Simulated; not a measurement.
# Hg, PBE: a self-consistent calculation at fixed positions

Program: an electronic-structure code (development build), plane waves with its own PAW datasets. The cell is a known structure type with other elements put in, at an estimated volume. It was generated, and needn't be a real material.

## Input

Lengths are in Å, energies in eV and positions fractional. Keys for the starting density, mixing and convergence are left out.

```yaml
crystal:
  lattice:
    - [0.0, 2.5002, 2.5002]
    - [2.5002, 0.0, 2.5002]
    - [2.5002, 2.5002, 0.0]
  atoms:
    - { symbol: Hg, position: [0.0, 0.0, 0.0] }
kpoints:
  mp_grid: { grid: [6, 6, 6], shift: [0.0, 0.0, 0.0] }
magnetization:
  spin_polarized: false
scf:
  occupations: { method: fermi_dirac, width: 0.0143 }
  lower_state_search: "off"
hamiltonian:
  pseudopotentials: { kind: paw }
  xc: pbe
basis:
  ecutwfc: 420
```

## Result

- Free energy: -13813.4407 eV per cell, -13813.4407 eV per atom (its zero depends on the PAW datasets)
- Energy extrapolated to zero smearing: -13813.4401 eV per cell
- Valence electrons: 20
- k-points at the start of the run: 16
- Spin: not polarised

Electrons near each atom are the smooth valence density's integral over a sphere (radii in Å: Hg 1.40). The spheres may overlap, only waves up to 11 Å⁻¹ are summed, and the values aren't ionic charges.

| Atom | Electrons |
|---|---|
| Hg 1 | 18.47 |

Long-wave Fourier components of the smooth valence density, as its integral over the cell times exp(-iG·r), in electrons:

| h k l | d, Å | Re | Im |
|---|---|---|---|
| 0 0 1 | 2.887 | 12.1 | 0.00 |
| 0 1 0 | 2.887 | 12.1 | 0.00 |
| 1 0 0 | 2.887 | 12.1 | 0.00 |
| 1 1 1 | 2.887 | 12.1 | 0.00 |
| 0 1 1 | 2.500 | 10.5 | 0.00 |
| 1 0 1 | 2.500 | 10.5 | 0.00 |
| 1 1 0 | 2.500 | 10.5 | 0.00 |
| 0 1 -1 | 1.768 | 6.27 | 0.00 |
| 1 0 -1 | 1.768 | 6.27 | 0.00 |
| 1 1 2 | 1.768 | 6.27 | 0.00 |
| 1 2 1 | 1.768 | 6.27 | 0.00 |
| 1 -1 0 | 1.768 | 6.27 | 0.00 |
| 2 1 1 | 1.768 | 6.27 | 0.00 |
| 0 1 2 | 1.508 | 4.36 | 0.00 |

This state isn't known to be the ground state.
